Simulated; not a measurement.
# Fe2F2C2, a composed functional: a self-consistent calculation at fixed positions

Program: an electronic-structure code (development build), plane waves with its own PAW datasets. The cell is a known structure type with other elements put in, at an estimated volume. It was generated, and needn't be a real material.

## Input

Lengths are in Å, energies in eV and positions fractional. Keys for the starting density, mixing and convergence are left out.

```yaml
crystal:
  lattice:
    - [3.26353, 0.0, 0.0]
    - [0.0, 6.835283, 0.0]
    - [0.0, 0.0, 2.850841]
  atoms:
    - { symbol: Fe, position: [0.25, 0.11568, 0.75] }
    - { symbol: Fe, position: [0.75, 0.88432, 0.25] }
    - { symbol: F, position: [0.25, 0.33003, 0.25] }
    - { symbol: F, position: [0.75, 0.66997, 0.75] }
    - { symbol: C, position: [0.25, 0.95168, 0.25] }
    - { symbol: C, position: [0.75, 0.04832, 0.75] }
kpoints:
  mp_grid: { grid: [6, 3, 6], shift: [0.0, 0.0, 0.5] }
magnetization:
  spin_polarized: false
scf:
  occupations: { method: fermi_dirac, width: 0.0647 }
  lower_state_search: "off"
hamiltonian:
  pseudopotentials: { kind: paw }
  xc: { exchange: { b88: 0.1, pbe: 0.9 }, correlation: vwn5 }
basis:
  ecutwfc: 420
```

## Result

- Free energy: -11159.0586 eV per cell, -1859.8431 eV per atom (its zero depends on the PAW datasets)
- Energy extrapolated to zero smearing: -11159.0085 eV per cell
- Valence electrons: 54
- k-points at the start of the run: 24
- Spin: not polarised

Electrons near each atom are the smooth valence density's integral over a sphere (radii in Å: Fe 1.40, F 0.96, C 1.06). The spheres may overlap, only waves up to 11 Å⁻¹ are summed, and the values aren't ionic charges.

| Atom | Electrons |
|---|---|
| Fe 1 | 17.79 |
| Fe 2 | 17.79 |
| F 3 | 6.65 |
| F 4 | 6.65 |
| C 5 | 4.56 |
| C 6 | 4.56 |

Long-wave Fourier components of the smooth valence density, as its integral over the cell times exp(-iG·r), in electrons:

| h k l | d, Å | Re | Im |
|---|---|---|---|
| 0 1 0 | 6.835 | 22.3 | 0.00 |
| 0 2 0 | 3.418 | 1.38 | 0.00 |
| 1 1 0 | 2.945 | -22.9 | 0.00 |
| 1 -1 0 | 2.945 | 22.9 | 0.00 |
| 0 1 1 | 2.631 | 6.27 | 0.00 |
| 0 1 -1 | 2.631 | -6.27 | 0.00 |
| 1 2 0 | 2.360 | -9.55 | 0.00 |
| 1 -2 0 | 2.360 | 9.55 | 0.00 |
| 0 3 0 | 2.278 | 0.40 | 0.00 |
| 0 2 1 | 2.189 | 27.4 | 0.00 |
| 0 2 -1 | 2.189 | -27.4 | 0.00 |
| 1 0 1 | 2.147 | 6.48 | 0.00 |
| 1 0 -1 | 2.147 | -6.48 | 0.00 |
| 1 1 1 | 2.048 | 14.2 | 0.00 |

This state isn't known to be the ground state.
